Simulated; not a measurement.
# Ru4Pr4Si4, r2SCAN: a self-consistent calculation at fixed positions

Program: an electronic-structure code (development build), plane waves with its own PAW datasets. The cell is strained, with displaced atoms. It was generated, and needn't be a real material.

## Input

Lengths are in Å, energies in eV and positions fractional. Keys for the starting density, mixing and convergence are left out.

```yaml
crystal:
  lattice:
    - [8.329857, -0.019057, 0.016518]
    - [-0.009529, 4.124215, -0.035921]
    - [0.013555, -0.058954, 6.684819]
  atoms:
    - { symbol: Ru, position: [0.354456, 0.255396, 0.984352] }
    - { symbol: Ru, position: [0.878517, 0.183762, 0.994291] }
    - { symbol: Ru, position: [0.127641, 0.745991, 0.973257] }
    - { symbol: Ru, position: [0.608125, 0.758485, 0.983754] }
    - { symbol: Pr, position: [0.096315, 0.219752, 0.685527] }
    - { symbol: Pr, position: [0.629034, 0.27698, 0.667104] }
    - { symbol: Pr, position: [0.369636, 0.743312, 0.302688] }
    - { symbol: Pr, position: [0.841774, 0.732825, 0.309176] }
    - { symbol: Si, position: [0.106347, 0.261364, 0.166229] }
    - { symbol: Si, position: [0.617025, 0.218664, 0.150281] }
    - { symbol: Si, position: [0.392054, 0.751802, 0.835243] }
    - { symbol: Si, position: [0.874633, 0.740483, 0.815821] }
kpoints:
  mp_grid: { grid: [2, 5, 3], shift: [0.5, 0.0, 0.5] }
magnetization:
  spin_polarized: false
scf:
  occupations: { method: cold, width: 0.0706 }
  lower_state_search: standard
hamiltonian:
  pseudopotentials: { kind: paw }
  xc: r2scan
basis:
  ecutwfc: 500
```

## Result

- Free energy: -53915.4207 eV per cell, -4492.9517 eV per atom (its zero depends on the PAW datasets)
- Energy extrapolated to zero smearing: -53915.4206 eV per cell
- Valence electrons: 132
- k-points at the start of the run: 15
- Spin: not polarised

Electrons near each atom are the smooth valence density's integral over a sphere (radii in Å: Ru 1.40, Pr 1.40, Si 1.40). The spheres may overlap, only waves up to 11 Å⁻¹ are summed, and the values aren't ionic charges.

| Atom | Electrons |
|---|---|
| Ru 1 | 15.69 |
| Ru 2 | 15.82 |
| Ru 3 | 15.67 |
| Ru 4 | 15.92 |
| Pr 5 | 10.60 |
| Pr 6 | 10.51 |
| Pr 7 | 10.50 |
| Pr 8 | 10.52 |
| Si 9 | 3.99 |
| Si 10 | 4.07 |
| Si 11 | 4.55 |
| Si 12 | 4.14 |

Long-wave Fourier components of the smooth valence density, as its integral over the cell times exp(-iG·r), in electrons:

| h k l | d, Å | Re | Im |
|---|---|---|---|
| 1 0 0 | 8.330 | 0.30 | 0.63 |
| 0 0 1 | 6.684 | 46.7 | 5.17 |
| 1 0 1 | 5.223 | 1.39 | -1.73 |
| 1 0 -1 | 5.203 | -0.70 | -6.93 |
| 2 0 0 | 4.165 | -0.57 | -0.31 |
| 0 1 0 | 4.124 | 3.99 | 1.27 |
| 1 -1 0 | 3.702 | 4.71 | 6.06 |
| 1 1 0 | 3.689 | 3.70 | -1.51 |
| 2 0 1 | 3.541 | 20.7 | 5.99 |
| 0 1 -1 | 3.537 | -12.8 | 0.80 |
| 2 0 -1 | 3.529 | -19.6 | -3.58 |
| 0 1 1 | 3.482 | 22.5 | 2.88 |
| 0 0 2 | 3.342 | 20.4 | 6.25 |
| 1 -1 1 | 3.263 | 4.67 | 7.11 |

This state isn't known to be the ground state.
